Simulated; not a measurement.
# Mg8H16, r2SCAN: a self-consistent calculation at fixed positions

Program: an electronic-structure code (development build), plane waves with its own PAW datasets. The cell is disordered. It was generated, and needn't be a real material.

## Input

Lengths are in Å, energies in eV and positions fractional. Keys for the starting density, mixing and convergence are left out.

```yaml
crystal:
  lattice:
    - [5.869632, 1.708246, -0.6755]
    - [0.887981, 6.340078, -0.734801]
    - [1.105782, 0.575556, 6.903348]
  atoms:
    - { symbol: Mg, position: [0.237342, 0.238792, 0.727147] }
    - { symbol: Mg, position: [0.545722, 0.8925, 0.436167] }
    - { symbol: Mg, position: [0.772394, 0.41694, 0.312904] }
    - { symbol: Mg, position: [0.033598, 0.969411, 0.491947] }
    - { symbol: Mg, position: [0.225862, 0.066127, 0.118542] }
    - { symbol: Mg, position: [0.858763, 0.709303, 0.757629] }
    - { symbol: Mg, position: [0.753398, 0.035432, 0.088197] }
    - { symbol: Mg, position: [0.514646, 0.53558, 0.924038] }
    - { symbol: H, position: [0.851678, 0.053827, 0.781805] }
    - { symbol: H, position: [0.672145, 0.149792, 0.392766] }
    - { symbol: H, position: [0.954262, 0.457598, 0.044421] }
    - { symbol: H, position: [0.405992, 0.262598, 0.987499] }
    - { symbol: H, position: [0.292765, 0.505496, 0.561696] }
    - { symbol: H, position: [0.084205, 0.501056, 0.279611] }
    - { symbol: H, position: [0.830269, 0.683024, 0.157586] }
    - { symbol: H, position: [0.313176, 0.623968, 0.398489] }
    - { symbol: H, position: [0.975641, 0.145684, 0.890769] }
    - { symbol: H, position: [0.14876, 0.807528, 0.967805] }
    - { symbol: H, position: [0.62305, 0.219797, 0.586845] }
    - { symbol: H, position: [0.077991, 0.405034, 0.466036] }
    - { symbol: H, position: [0.036423, 0.661057, 0.044655] }
    - { symbol: H, position: [0.119484, 0.919083, 0.79373] }
    - { symbol: H, position: [0.604056, 0.18915, 0.784649] }
    - { symbol: H, position: [0.214114, 0.45166, 0.099688] }
kpoints:
  mp_grid: { grid: [3, 3, 3], shift: [0.5, 0.5, 0.0] }
magnetization:
  spin_polarized: false
scf:
  occupations: { method: fermi_dirac, width: 0.1115 }
  lower_state_search: "off"
hamiltonian:
  pseudopotentials: { kind: paw }
  xc: r2scan
total_charge: 1
basis:
  ecutwfc: 500
```

## Result

- Free energy: -15655.5757 eV per cell, -652.3157 eV per atom (its zero depends on the PAW datasets)
- Energy extrapolated to zero smearing: -15655.4791 eV per cell
- Valence electrons: 95
- k-points at the start of the run: 14
- Spin: not polarised

Electrons near each atom are the smooth valence density's integral over a sphere (radii in Å: Mg 1.40, H 0.66). The spheres may overlap, only waves up to 11 Å⁻¹ are summed, and the values aren't ionic charges.

| Atom | Electrons |
|---|---|
| Mg 1 | 8.84 |
| Mg 2 | 8.86 |
| Mg 3 | 8.85 |
| Mg 4 | 8.85 |
| Mg 5 | 8.86 |
| Mg 6 | 8.81 |
| Mg 7 | 8.90 |
| Mg 8 | 8.68 |
| H 9 | 0.59 |
| H 10 | 0.61 |
| H 11 | 0.55 |
| H 12 | 0.61 |
| H 13 | 0.52 |
| H 14 | 0.53 |
| H 15 | 0.57 |
| H 16 | 0.53 |
| H 17 | 0.60 |
| H 18 | 0.59 |
| H 19 | 0.54 |
| H 20 | 0.54 |
| H 21 | 0.55 |
| H 22 | 0.55 |
| H 23 | 0.56 |
| H 24 | 0.55 |

Long-wave Fourier components of the smooth valence density, as its integral over the cell times exp(-iG·r), in electrons:

| h k l | d, Å | Re | Im |
|---|---|---|---|
| 0 0 1 | 6.994 | 2.66 | -0.83 |
| 0 1 0 | 5.851 | 12.1 | -2.79 |
| 1 0 0 | 5.573 | 3.87 | 6.57 |
| 1 1 0 | 5.291 | -3.72 | -6.11 |
| 0 1 -1 | 4.581 | -1.77 | 2.39 |
| 1 0 1 | 4.530 | 3.40 | 1.40 |
| 0 1 1 | 4.401 | -9.24 | -11.2 |
| 1 1 1 | 4.294 | -5.72 | -3.44 |
| 1 0 -1 | 4.205 | -11.7 | -2.59 |
| 1 1 -1 | 4.150 | 14.3 | 12.0 |
| 0 0 2 | 3.497 | 2.93 | 2.71 |
| 1 -1 0 | 3.389 | 16.8 | -5.75 |
| 1 2 0 | 3.200 | -7.26 | 2.97 |
| 1 -1 1 | 3.137 | 9.54 | 18.2 |

This state isn't known to be the ground state.
